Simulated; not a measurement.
# SF5Rb2KCr, PBE +U: a self-consistent calculation at fixed positions

Program: an electronic-structure code (development build), plane waves with its own PAW datasets. The cell is a crystal's, with a point defect. It was generated, and needn't be a real material.

## Input

Lengths are in Å, energies in eV and positions fractional. Keys for the starting density, mixing and convergence are left out.

```yaml
crystal:
  lattice:
    - [-0.023366, 4.398157, 4.463361]
    - [4.408997, 0.008567, 4.431428]
    - [4.450141, 4.407367, -0.032576]
  atoms:
    - { symbol: S, position: [0.791184, 0.21755, 0.20675] }
    - { symbol: F, position: [0.22404, 0.789438, 0.198701] }
    - { symbol: F, position: [0.221042, 0.774107, 0.791756] }
    - { symbol: F, position: [0.807266, 0.204972, 0.775354] }
    - { symbol: F, position: [0.212358, 0.231976, 0.752616] }
    - { symbol: F, position: [0.779562, 0.79417, 0.207286] }
    - { symbol: Rb, position: [0.256891, 0.230109, 0.260171] }
    - { symbol: Rb, position: [0.759285, 0.732449, 0.758803] }
    - { symbol: K, position: [0.493309, 0.517463, 0.496412] }
    - { symbol: Cr, position: [0.991436, 0.992121, 0.000523] }
kpoints:
  mp_grid: { grid: [4, 4, 4], shift: [0.0, 0.0, 0.5] }
magnetization:
  spin_polarized: true
scf:
  occupations: { method: fermi_dirac }
hamiltonian:
  pseudopotentials: { kind: paw }
  xc: pbe
  hubbard:
    projectors: all-electron-ortho-atomic
    sites: [{ species: Cr, l: d, u_eff: 2.05 }]
total_charge: 1
basis:
  ecutwfc: 420
```

## Result

- Free energy: -16405.9609 eV per cell, -1640.5961 eV per atom (its zero depends on the PAW datasets)
- Energy extrapolated to zero smearing: -16405.9567 eV per cell
- Valence electrons: 81
- k-points at the start of the run: 32
- Spin: collinear
- Total spin moment of the cell: about 1.0 μB

Electrons near each atom are the smooth valence density's integral over a sphere (radii in Å: S 1.32, F 0.96, Rb 1.40, K 1.40, Cr 1.40). The spheres may overlap, only waves up to 11 Å⁻¹ are summed, and the values aren't ionic charges. The spin moments are the program's own, from other spheres that don't overlap.

| Atom | Electrons | Spin moment, μB |
|---|---|---|
| S 1 | 5.53 | -0.32 |
| F 2 | 6.70 | 0.02 |
| F 3 | 6.69 | -0.02 |
| F 4 | 6.72 | 0.03 |
| F 5 | 6.66 | -0.01 |
| F 6 | 6.72 | 0.03 |
| Rb 7 | 7.44 | -0.01 |
| Rb 8 | 7.44 | -0.01 |
| K 9 | 7.95 | 0.00 |
| Cr 10 | 14.90 | 1.39 |

Eigenvalues of the Hubbard occupation matrices (spin up; spin down):

- Cr 10 3d: 0.32 0.51 0.57 0.62 0.97; 0.14 0.22 0.23 0.27 0.42

Long-wave Fourier components of the smooth valence density, as its integral over the cell times exp(-iG·r), in electrons:

| h k l | d, Å | Re | Im |
|---|---|---|---|
| 0 0 1 | 5.152 | 12.4 | 2.29 |
| 1 0 0 | 5.137 | 13.1 | -2.10 |
| 1 1 1 | 5.102 | 13.3 | 3.59 |
| 0 1 0 | 5.089 | 12.5 | 3.22 |
| 1 1 0 | 4.463 | 17.0 | -0.53 |
| 0 1 1 | 4.441 | 21.5 | 1.63 |
| 1 0 1 | 4.399 | 17.5 | 3.95 |
| 1 0 -1 | 3.171 | 16.7 | -1.10 |
| 0 1 -1 | 3.133 | 11.5 | 4.61 |
| 2 1 1 | 3.133 | 12.0 | 0.64 |
| 1 1 2 | 3.131 | 17.0 | 2.90 |
| 1 2 1 | 3.126 | 16.6 | 2.84 |
| 1 -1 0 | 3.119 | 16.9 | 1.23 |
| 1 1 -1 | 2.698 | 3.44 | -0.88 |

This state isn't known to be the ground state.
